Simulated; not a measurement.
# O8YCu4Ba2, a composed functional: a self-consistent calculation at fixed positions

Program: an electronic-structure code (development build), plane waves with its own PAW datasets. The cell matches entry 1534756 of the Crystallography Open Database, at 0.995 times its volume per atom.

## Input

Lengths are in Å, energies in eV and positions fractional. Keys for the starting density, mixing and convergence are left out.

```yaml
crystal:
  lattice:
    - [-3.83205102, 0.0, 0.0]
    - [0.0, -1.93114967, 13.5772964]
    - [0.0, 1.93114967, 13.5772964]
  atoms:
    - { symbol: O, position: [0.0, 0.14528, 0.14528] }
    - { symbol: O, position: [0.0, 0.85472, 0.85472] }
    - { symbol: O, position: [0.0, 0.71819, 0.71819] }
    - { symbol: O, position: [0.0, 0.28181, 0.28181] }
    - { symbol: "Y", position: [0.5, 0.5, 0.5] }
    - { symbol: Cu, position: [0.0, 0.06155, 0.06155] }
    - { symbol: Cu, position: [0.0, 0.93845, 0.93845] }
    - { symbol: O, position: [0.5, 0.05248, 0.05248] }
    - { symbol: O, position: [0.5, 0.94752, 0.94752] }
    - { symbol: Ba, position: [0.5, 0.63485, 0.63485] }
    - { symbol: Ba, position: [0.5, 0.36515, 0.36515] }
    - { symbol: O, position: [0.0, 0.55227, 0.55227] }
    - { symbol: O, position: [0.0, 0.44773, 0.44773] }
    - { symbol: Cu, position: [0.0, 0.21299, 0.21299] }
    - { symbol: Cu, position: [0.0, 0.78701, 0.78701] }
kpoints:
  mp_grid: { grid: [5, 5, 5], shift: [0.0, 0.5, 0.5] }
magnetization:
  spin_polarized: false
scf:
  occupations: { method: fermi_dirac, width: 0.0424 }
  lower_state_search: "off"
hamiltonian:
  pseudopotentials: { kind: paw }
  xc: { exchange: { slater: 0.82, pbe: 0.18 }, correlation: lyp }
basis:
  ecutwfc: 420
```

## Result

- Free energy: -45822.8389 eV per cell, -3054.8559 eV per atom (its zero depends on the PAW datasets)
- Energy extrapolated to zero smearing: -45822.8231 eV per cell
- Valence electrons: 155
- k-points at the start of the run: 27
- Spin: not polarised

Electrons near each atom are the smooth valence density's integral over a sphere (radii in Å: O 0.95, Y 1.40, Cu 1.40, Ba 1.40). The spheres may overlap, only waves up to 11 Å⁻¹ are summed, and the values aren't ionic charges.

| Atom | Electrons |
|---|---|
| O 1 | 5.61 |
| O 2 | 5.61 |
| O 3 | 5.60 |
| O 4 | 5.60 |
| Y 5 | 8.99 |
| Cu 6 | 19.20 |
| Cu 7 | 19.20 |
| O 8 | 5.65 |
| O 9 | 5.65 |
| Ba 10 | 7.35 |
| Ba 11 | 7.35 |
| O 12 | 5.65 |
| O 13 | 5.65 |
| Cu 14 | 19.42 |
| Cu 15 | 19.42 |

Long-wave Fourier components of the smooth valence density, as its integral over the cell times exp(-iG·r), in electrons:

| h k l | d, Å | Re | Im |
|---|---|---|---|
| 0 1 1 | 13.577 | 6.35 | 0.00 |
| 0 2 2 | 6.789 | 19.7 | 0.00 |
| 0 3 3 | 4.526 | -21.3 | 0.00 |
| 1 0 0 | 3.832 | 66.8 | 0.00 |
| 0 0 1 | 3.824 | 27.5 | 0.00 |
| 0 1 0 | 3.824 | 27.5 | 0.00 |
| 1 1 1 | 3.688 | -22.4 | 0.00 |
| 1 -1 -1 | 3.688 | -22.4 | 0.00 |
| 0 1 2 | 3.552 | -9.87 | 0.00 |
| 0 2 1 | 3.552 | -9.87 | 0.00 |
| 0 4 4 | 3.394 | -37.4 | 0.00 |
| 1 2 2 | 3.337 | 19.0 | 0.00 |
| 1 -2 -2 | 3.337 | 19.0 | 0.00 |
| 0 2 3 | 3.147 | 5.28 | 0.00 |

This state isn't known to be the ground state.
